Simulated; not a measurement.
# P2ZrH2O6, BLYP: a self-consistent calculation at fixed positions

Program: an electronic-structure code (development build), plane waves with its own PAW datasets. The cell is strained, with displaced atoms. It was generated, and needn't be a real material.

## Input

Lengths are in Å, energies in eV and positions fractional. Keys for the starting density, mixing and convergence are left out.

```yaml
crystal:
  lattice:
    - [5.199386, -0.012964, -0.038587]
    - [-2.610921, 4.590993, 0.05538]
    - [-0.039734, 0.042907, 5.354329]
  atoms:
    - { symbol: P, position: [0.296939, 0.66018, 0.296207] }
    - { symbol: P, position: [0.645229, 0.349427, 0.693469] }
    - { symbol: Zr, position: [0.014371, 0.997702, 0.018358] }
    - { symbol: H, position: [0.32562, 0.683147, 0.523615] }
    - { symbol: H, position: [0.672295, 0.336531, 0.474741] }
    - { symbol: O, position: [0.168628, 0.822553, 0.254746] }
    - { symbol: O, position: [0.176085, 0.33427, 0.215371] }
    - { symbol: O, position: [0.64935, 0.825819, 0.19921] }
    - { symbol: O, position: [0.790109, 0.17833, 0.804101] }
    - { symbol: O, position: [0.812266, 0.624295, 0.784922] }
    - { symbol: O, position: [0.366137, 0.182566, 0.772634] }
kpoints:
  mp_grid: { grid: [4, 4, 4], shift: [0.0, 0.5, 0.0] }
magnetization:
  spin_polarized: false
scf:
  occupations: { method: fermi_dirac, width: 0.0697 }
  lower_state_search: "off"
hamiltonian:
  pseudopotentials: { kind: paw }
  xc: blyp
basis:
  ecutwfc: 420
```

## Result

- Free energy: -9165.9315 eV per cell, -833.2665 eV per atom (its zero depends on the PAW datasets)
- Energy extrapolated to zero smearing: -9165.9315 eV per cell
- Valence electrons: 60
- k-points at the start of the run: 32
- Spin: not polarised

Electrons near each atom are the smooth valence density's integral over a sphere (radii in Å: P 1.39, Zr 1.40, H 0.66, O 0.95). The spheres may overlap, only waves up to 11 Å⁻¹ are summed, and the values aren't ionic charges.

| Atom | Electrons |
|---|---|
| P 1 | 9.20 |
| P 2 | 11.15 |
| Zr 3 | 10.84 |
| H 4 | 0.95 |
| H 5 | 1.00 |
| O 6 | 6.24 |
| O 7 | 5.97 |
| O 8 | 5.88 |
| O 9 | 5.95 |
| O 10 | 6.15 |
| O 11 | 6.21 |

Long-wave Fourier components of the smooth valence density, as its integral over the cell times exp(-iG·r), in electrons:

| h k l | d, Å | Re | Im |
|---|---|---|---|
| 0 0 1 | 5.353 | 11.7 | -0.98 |
| 0 1 0 | 4.584 | 7.16 | -0.88 |
| 1 -1 0 | 4.532 | 6.94 | -2.95 |
| 1 0 0 | 4.513 | 6.45 | 0.08 |
| 0 1 1 | 3.510 | 21.4 | -3.08 |
| 1 -1 -1 | 3.495 | -4.17 | 3.21 |
| 1 0 -1 | 3.459 | 21.1 | 5.31 |
| 0 1 -1 | 3.455 | -4.22 | 1.18 |
| 1 0 1 | 3.442 | -5.50 | -1.43 |
| 1 -1 1 | 3.424 | 21.8 | -0.31 |
| 0 0 2 | 2.677 | -18.0 | 0.33 |
| 1 -2 0 | 2.640 | 0.93 | 0.99 |
| 1 1 0 | 2.629 | 0.79 | 0.20 |
| 2 -1 0 | 2.599 | 0.98 | -1.83 |

This state isn't known to be the ground state.
